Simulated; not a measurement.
# Ni4IrPr, PBEsol +U with spin-orbit coupling: a self-consistent calculation at fixed positions

Program: an electronic-structure code (development build), plane waves with its own PAW datasets. The cell is a crystal's, with a point defect. It was generated, and needn't be a real material.

## Input

Lengths are in Å, energies in eV and positions fractional. Keys for the starting density, mixing and convergence are left out.

```yaml
crystal:
  lattice:
    - [2.496743, 4.310006, 0.001998]
    - [-2.498687, 4.311129, 0.003392]
    - [-0.001119, 0.002498, 4.022152]
  atoms:
    - { symbol: Ni, position: [0.47951, 0.556791, 0.510006] }
    - { symbol: Ni, position: [0.509433, 0.992555, 0.509671] }
    - { symbol: Ni, position: [0.006603, 0.5062, 0.49727] }
    - { symbol: Ir, position: [0.323549, 0.326347, 0.992825] }
    - { symbol: Ni, position: [0.643295, 0.677463, 0.030984] }
    - { symbol: Pr, position: [0.027247, 0.986619, 0.984993] }
kpoints:
  mp_grid: { grid: [4, 4, 5], shift: [0.5, 0.5, 0.5] }
magnetization:
  noncollinear: true
  spin_orbit: true
scf:
  occupations: { method: fermi_dirac }
hamiltonian:
  pseudopotentials: { kind: paw_fr }
  xc: pbesol
  hubbard:
    projectors: all-electron-ortho-atomic
    sites: [{ species: Ni, l: d, u: 3.32, j: 0.43 }]
basis:
  ecutwfc: 420
```

## Result

- Free energy: -41894.7276 eV per cell, -6982.4546 eV per atom (its zero depends on the PAW datasets)
- Energy extrapolated to zero smearing: -41894.5250 eV per cell
- Valence electrons: 102
- k-points at the start of the run: 40
- Spin: spinor wavefunctions, with every site's spin moment under 0.01 μB

Electrons near each atom are the smooth valence density's integral over a sphere (radii in Å: Ni 1.38, Ir 1.40, Pr 1.40). The spheres may overlap, only waves up to 11 Å⁻¹ are summed, and the values aren't ionic charges.

| Atom | Electrons |
|---|---|
| Ni 1 | 17.99 |
| Ni 2 | 18.08 |
| Ni 3 | 18.02 |
| Ir 4 | 16.15 |
| Ni 5 | 17.97 |
| Pr 6 | 10.54 |

Eigenvalues of the Hubbard occupation matrices (spin and orbital together):

- Ni 1 3d: 0.83 0.83 0.88 0.88 0.89 0.89 0.92 0.92 0.93 0.93
- Ni 2 3d: 0.82 0.82 0.88 0.88 0.89 0.89 0.92 0.92 0.93 0.93
- Ni 3 3d: 0.82 0.82 0.88 0.88 0.90 0.90 0.92 0.92 0.93 0.93
- Ni 5 3d: 0.86 0.86 0.88 0.88 0.90 0.90 0.91 0.91 0.92 0.92

Long-wave Fourier components of the smooth valence density, as its integral over the cell times exp(-iG·r), in electrons:

| h k l | d, Å | Re | Im |
|---|---|---|---|
| 0 1 0 | 4.323 | -19.2 | 10.0 |
| 1 0 0 | 4.321 | -22.7 | -2.55 |
| 1 1 0 | 4.311 | -22.0 | -6.44 |
| 0 0 1 | 4.022 | -10.5 | -0.02 |
| 0 1 1 | 2.946 | 10.1 | -0.43 |
| 1 0 1 | 2.944 | 8.70 | 2.29 |
| 1 0 -1 | 2.944 | 3.50 | 2.20 |
| 0 1 -1 | 2.943 | 5.36 | -3.86 |
| 1 1 1 | 2.943 | 5.29 | -1.18 |
| 1 1 -1 | 2.939 | 10.2 | -4.41 |
| 1 -1 0 | 2.498 | 10.2 | 8.84 |
| 1 2 0 | 2.491 | 13.8 | 6.24 |
| 2 1 0 | 2.490 | 11.5 | 4.93 |
| 0 2 0 | 2.162 | 22.9 | -10.2 |

A later search on this cell and these settings reached a state 35 meV per atom lower, so the state above isn't the ground state. An open f shell has many self-consistent states, and a run often ends in a higher one.
